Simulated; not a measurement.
# K2VAlF6, a composed functional: a self-consistent calculation at fixed positions

Program: an electronic-structure code (development build), plane waves with its own PAW datasets. The cell is a known structure type with other elements put in, at an estimated volume. It was generated, and needn't be a real material.

## Input

Lengths are in Å, energies in eV and positions fractional. Keys for the starting density, mixing and convergence are left out.

```yaml
crystal:
  lattice:
    - [0.0, 3.926746, 3.926746]
    - [3.926746, 0.0, 3.926746]
    - [3.926746, 3.926746, 0.0]
  atoms:
    - { symbol: K, position: [0.25, 0.25, 0.25] }
    - { symbol: K, position: [0.75, 0.75, 0.75] }
    - { symbol: V, position: [0.5, 0.5, 0.5] }
    - { symbol: Al, position: [0.0, 0.0, 0.0] }
    - { symbol: F, position: [0.7689, 0.2311, 0.2311] }
    - { symbol: F, position: [0.2311, 0.7689, 0.2311] }
    - { symbol: F, position: [0.2311, 0.7689, 0.7689] }
    - { symbol: F, position: [0.7689, 0.2311, 0.7689] }
    - { symbol: F, position: [0.2311, 0.2311, 0.7689] }
    - { symbol: F, position: [0.7689, 0.7689, 0.2311] }
kpoints:
  mp_grid: { grid: [2, 2, 2], shift: [0, 0, 0] }
magnetization:
  spin_polarized: false
scf:
  occupations: { method: fermi_dirac }
hamiltonian:
  pseudopotentials: { kind: paw }
  xc:
    exchange: pbe
    correlation: pbe
    exx: { coeff: 0.111, omega: 0.298 }
basis:
  ecutwfc: 420
```

## Result

The hybrid ran on the mesh above. Its free energy and density were then corrected to a 4×4×4 mesh, by adding the change that a PBE run showed between the two meshes.

- Free energy: -11383.1705 eV per cell, -1138.3171 eV per atom (its zero depends on the PAW datasets)
- Valence electrons: 76
- k-points at the start of the run: 3
- Spin: not polarised

Electrons near each atom are the smooth valence density's integral over a sphere (radii in Å: K 1.40, V 1.40, Al 1.40, F 0.96). The spheres may overlap, only waves up to 11 Å⁻¹ are summed, and the values aren't ionic charges.

| Atom | Electrons |
|---|---|
| K 1 | 7.90 |
| K 2 | 7.90 |
| V 3 | 12.42 |
| Al 4 | 4.62 |
| F 5 | 6.80 |
| F 6 | 6.80 |
| F 7 | 6.80 |
| F 8 | 6.80 |
| F 9 | 6.80 |
| F 10 | 6.80 |

Long-wave Fourier components of the smooth valence density, as its integral over the cell times exp(-iG·r), in electrons:

| h k l | d, Å | Re | Im |
|---|---|---|---|
| 0 1 0 | 4.534 | -4.76 | 0.00 |
| 1 0 0 | 4.534 | -4.76 | 0.00 |
| 1 1 1 | 4.534 | -4.76 | 0.00 |
| 0 0 1 | 4.534 | -4.76 | 0.00 |
| 0 1 1 | 3.927 | 11.1 | 0.00 |
| 1 0 1 | 3.927 | 11.1 | 0.00 |
| 1 1 0 | 3.927 | 11.1 | 0.00 |
| 1 1 2 | 2.777 | 7.77 | 0.00 |
| 1 2 1 | 2.777 | 7.77 | 0.00 |
| 1 -1 0 | 2.777 | 7.77 | 0.00 |
| 2 1 1 | 2.777 | 7.77 | 0.00 |
| 0 1 -1 | 2.777 | 7.77 | 0.00 |
| 1 0 -1 | 2.777 | 7.77 | 0.00 |
| 1 2 2 | 2.368 | -8.05 | 0.00 |

This state isn't known to be the ground state.
